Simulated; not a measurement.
# Gd2Ir4In2C2, a composed functional: a self-consistent calculation at fixed positions

Program: an electronic-structure code (development build), plane waves with its own PAW datasets. The cell is a known structure type with other elements put in, at an estimated volume. It was generated, and needn't be a real material.

## Input

Lengths are in Å, energies in eV and positions fractional. Keys for the starting density, mixing and convergence are left out.

```yaml
crystal:
  lattice:
    - [4.05096801, 0.0, 0.0]
    - [2.0254835, -5.85380746, 0.0]
    - [0.0, 0.0, -7.56991592]
  atoms:
    - { symbol: Gd, position: [0.04809, 0.90382, 0.75] }
    - { symbol: Gd, position: [0.95191, 0.09618, 0.25] }
    - { symbol: Ir, position: [0.66488, 0.67024, 0.44238] }
    - { symbol: Ir, position: [0.33512, 0.32976, 0.94238] }
    - { symbol: Ir, position: [0.33512, 0.32976, 0.55762] }
    - { symbol: Ir, position: [0.66488, 0.67024, 0.05762] }
    - { symbol: In, position: [0.76927, 0.46146, 0.75] }
    - { symbol: In, position: [0.23073, 0.53854, 0.25] }
    - { symbol: C, position: [0.5, 0.0, 0.0] }
    - { symbol: C, position: [0.5, 0.0, 0.5] }
kpoints:
  mp_grid: { grid: [5, 3, 3], shift: [0.0, 0.0, 0.0] }
magnetization:
  spin_polarized: false
scf:
  occupations: { method: fermi_dirac }
  lower_state_search: "off"
hamiltonian:
  pseudopotentials: { kind: paw }
  xc: { exchange: rpw86, correlation: vwn5 }
basis:
  ecutwfc: 420
```

## Result

- Free energy: -79264.1207 eV per cell, -7926.4121 eV per atom (its zero depends on the PAW datasets)
- Energy extrapolated to zero smearing: -79263.7622 eV per cell
- Valence electrons: 138
- k-points at the start of the run: 16
- Spin: not polarised

Electrons near each atom are the smooth valence density's integral over a sphere (radii in Å: Gd 1.40, Ir 1.40, In 1.40, C 1.06). The spheres may overlap, only waves up to 11 Å⁻¹ are summed, and the values aren't ionic charges.

| Atom | Electrons |
|---|---|
| Gd 1 | 15.81 |
| Gd 2 | 15.81 |
| Ir 3 | 16.18 |
| Ir 4 | 16.18 |
| Ir 5 | 16.18 |
| Ir 6 | 16.18 |
| In 7 | 12.04 |
| In 8 | 12.04 |
| C 9 | 3.84 |
| C 10 | 3.84 |

Long-wave Fourier components of the smooth valence density, as its integral over the cell times exp(-iG·r), in electrons:

| h k l | d, Å | Re | Im |
|---|---|---|---|
| 0 1 0 | 5.854 | -17.6 | 0.00 |
| 0 1 1 | 4.631 | 5.80 | 0.00 |
| 0 1 -1 | 4.631 | -5.80 | 0.00 |
| 1 0 0 | 3.828 | -4.43 | 0.00 |
| 1 1 0 | 3.828 | -4.43 | 0.00 |
| 0 0 2 | 3.785 | -1.10 | 0.00 |
| 1 0 1 | 3.416 | 3.79 | 0.00 |
| 1 0 -1 | 3.416 | -3.79 | 0.00 |
| 1 1 1 | 3.416 | -3.79 | 0.00 |
| 1 1 -1 | 3.416 | 3.79 | 0.00 |
| 0 1 2 | 3.178 | -12.9 | 0.00 |
| 0 1 -2 | 3.178 | -12.9 | 0.00 |
| 0 2 0 | 2.927 | 3.88 | 0.00 |
| 1 -1 0 | 2.811 | 40.0 | 0.00 |

A later search on this cell and these settings reached a state 45 meV per atom lower, so the state above isn't the ground state.
